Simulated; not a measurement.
# Li4Ir4B4, a composed functional: a self-consistent calculation at fixed positions

Program: an electronic-structure code (development build), plane waves with its own PAW datasets. The cell is strained, with displaced atoms. It was generated, and needn't be a real material.

## Input

Lengths are in Å, energies in eV and positions fractional. Keys for the starting density, mixing and convergence are left out.

```yaml
crystal:
  lattice:
    - [0.011371, 4.568524, 3.038781]
    - [0.015391, -4.567689, 3.037532]
    - [5.226318, -0.002715, -3.015258]
  atoms:
    - { symbol: Li, position: [0.490909, 0.482498, 0.973394] }
    - { symbol: Li, position: [0.029065, 0.499155, 0.530586] }
    - { symbol: Li, position: [0.993179, 0.510749, 0.008998] }
    - { symbol: Li, position: [0.017706, 0.004494, 0.516662] }
    - { symbol: Ir, position: [0.529209, 0.276331, 0.519771] }
    - { symbol: Ir, position: [0.211674, 0.963706, 0.971206] }
    - { symbol: Ir, position: [0.493098, 0.75887, 0.496007] }
    - { symbol: Ir, position: [0.766637, 0.017591, 0.037937] }
    - { symbol: B, position: [0.197205, 0.297686, 0.226709] }
    - { symbol: B, position: [0.563687, 0.940929, 0.241293] }
    - { symbol: B, position: [0.817968, 0.715628, 0.783517] }
    - { symbol: B, position: [0.459341, 0.034087, 0.753175] }
kpoints:
  mp_grid: { grid: [4, 4, 4], shift: [0.0, 0.0, 0.5] }
magnetization:
  spin_polarized: true
scf:
  occupations: { method: fermi_dirac }
hamiltonian:
  pseudopotentials: { kind: paw }
  xc:
    exchange: { pbe: { weight: 1.0, kappa: 0.611, mu: 0.211 } }
    correlation: { pbesol: 1.0 }
basis:
  ecutwfc: 420
```

## Result

- Free energy: -49165.4987 eV per cell, -4097.1249 eV per atom (its zero depends on the PAW datasets)
- Energy extrapolated to zero smearing: -49165.4761 eV per cell
- Valence electrons: 92
- k-points at the start of the run: 32
- Spin: collinear, with every site's spin moment under 0.01 μB

Electrons near each atom are the smooth valence density's integral over a sphere (radii in Å: Li 1.40, Ir 1.40, B 1.15). The spheres may overlap, only waves up to 11 Å⁻¹ are summed, and the values aren't ionic charges.

| Atom | Electrons |
|---|---|
| Li 1 | 2.98 |
| Li 2 | 3.08 |
| Li 3 | 3.16 |
| Li 4 | 2.96 |
| Ir 5 | 16.27 |
| Ir 6 | 16.61 |
| Ir 7 | 16.43 |
| Ir 8 | 16.66 |
| B 9 | 3.23 |
| B 10 | 3.38 |
| B 11 | 3.66 |
| B 12 | 3.36 |

Long-wave Fourier components of the smooth valence density, as its integral over the cell times exp(-iG·r), in electrons:

| h k l | d, Å | Re | Im |
|---|---|---|---|
| 0 0 1 | 5.239 | 0.43 | 1.59 |
| 0 1 0 | 4.570 | 23.2 | 1.91 |
| 1 0 0 | 4.569 | -19.7 | 1.69 |
| 1 -1 0 | 4.568 | -1.46 | 0.24 |
| 1 0 -1 | 4.545 | 23.7 | -0.08 |
| 0 1 -1 | 4.542 | 24.1 | 2.71 |
| 1 -1 -1 | 3.445 | -8.78 | -0.77 |
| 1 -1 1 | 3.442 | 12.2 | -0.69 |
| 1 1 -1 | 3.038 | 0.40 | 0.71 |
| 0 1 1 | 2.885 | 14.8 | 0.07 |
| 1 0 1 | 2.884 | 20.8 | -1.18 |
| 1 0 -2 | 2.865 | -17.6 | -0.16 |
| 0 1 -2 | 2.864 | 15.5 | 2.00 |
| 1 1 0 | 2.638 | 4.39 | 0.81 |

This state isn't known to be the ground state.
